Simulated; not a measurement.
# Y4ZnMgH12, LDA: a self-consistent calculation at fixed positions

Program: an electronic-structure code (development build), plane waves with its own PAW datasets. The cell is a crystal's, with a point defect. It was generated, and needn't be a real material.

## Input

Lengths are in Å, energies in eV and positions fractional. Keys for the starting density, mixing and convergence are left out.

```yaml
crystal:
  lattice:
    - [5.283841, -0.011065, -0.01398]
    - [-2.661913, 4.593879, 3.935734]
    - [2.641092, -4.59747, 3.925931]
  atoms:
    - { symbol: "Y", position: [0.331688, 0.957283, 0.295628] }
    - { symbol: "Y", position: [0.336405, 0.453886, 0.797309] }
    - { symbol: "Y", position: [0.658269, 0.543663, 0.200558] }
    - { symbol: "Y", position: [0.671546, 0.02984, 0.701341] }
    - { symbol: Zn, position: [0.003973, 0.995711, 0.994949] }
    - { symbol: Mg, position: [0.997387, 0.495035, 0.499568] }
    - { symbol: H, position: [0.814019, 0.201013, 0.027982] }
    - { symbol: H, position: [0.820161, 0.709505, 0.52985] }
    - { symbol: H, position: [0.821575, 0.94894, 0.29487] }
    - { symbol: H, position: [0.817947, 0.437792, 0.796409] }
    - { symbol: H, position: [0.351092, 0.204984, 0.038965] }
    - { symbol: H, position: [0.352541, 0.705489, 0.529812] }
    - { symbol: H, position: [0.165018, 0.282805, 0.472927] }
    - { symbol: H, position: [0.179253, 0.789533, 0.971639] }
    - { symbol: H, position: [0.636028, 0.289902, 0.467435] }
    - { symbol: H, position: [0.645827, 0.789169, 0.9639] }
    - { symbol: H, position: [0.18641, 0.561311, 0.203031] }
    - { symbol: H, position: [0.177682, 0.053273, 0.689591] }
kpoints:
  mp_grid: { grid: [4, 3, 3], shift: [0.0, 0.0, 0.0] }
magnetization:
  spin_polarized: false
scf:
  occupations: { method: tetrahedron }
  lower_state_search: "off"
hamiltonian:
  pseudopotentials: { kind: paw }
  xc: lda
basis:
  ecutwfc: 420
```

## Result

- Free energy: -20322.9928 eV per cell, -1129.0552 eV per atom (its zero depends on the PAW datasets)
- Valence electrons: 78
- k-points at the start of the run: 19
- Spin: not polarised

Electrons near each atom are the smooth valence density's integral over a sphere (radii in Å: Y 1.40, Zn 1.40, Mg 1.40, H 0.66). The spheres may overlap, only waves up to 11 Å⁻¹ are summed, and the values aren't ionic charges.

| Atom | Electrons |
|---|---|
| Y 1 | 8.87 |
| Y 2 | 8.88 |
| Y 3 | 8.88 |
| Y 4 | 8.87 |
| Zn 5 | 11.48 |
| Mg 6 | 9.36 |
| H 7 | 0.61 |
| H 8 | 0.63 |
| H 9 | 0.61 |
| H 10 | 0.63 |
| H 11 | 0.61 |
| H 12 | 0.63 |
| H 13 | 0.63 |
| H 14 | 0.61 |
| H 15 | 0.63 |
| H 16 | 0.61 |
| H 17 | 0.63 |
| H 18 | 0.61 |

Long-wave Fourier components of the smooth valence density, as its integral over the cell times exp(-iG·r), in electrons:

| h k l | d, Å | Re | Im |
|---|---|---|---|
| 0 0 1 | 5.974 | 1.91 | 0.26 |
| 0 1 0 | 5.968 | 2.20 | 0.57 |
| 0 1 -1 | 4.590 | 3.20 | 0.07 |
| 1 -1 1 | 4.588 | 5.03 | -0.03 |
| 1 0 0 | 4.571 | 3.80 | -0.18 |
| 1 -1 0 | 4.396 | 2.92 | 0.26 |
| 1 0 1 | 4.375 | 0.80 | 0.27 |
| 0 1 1 | 3.931 | 16.8 | 0.79 |
| 1 -2 1 | 3.180 | -0.45 | 0.19 |
| 1 -1 2 | 3.173 | 1.07 | -0.61 |
| 1 0 -1 | 3.170 | 1.55 | -0.88 |
| 1 1 0 | 3.160 | 1.62 | -0.35 |
| 1 -2 0 | 2.991 | 0.42 | -0.21 |
| 1 -1 -1 | 2.988 | 31.0 | -1.32 |

This state isn't known to be the ground state.
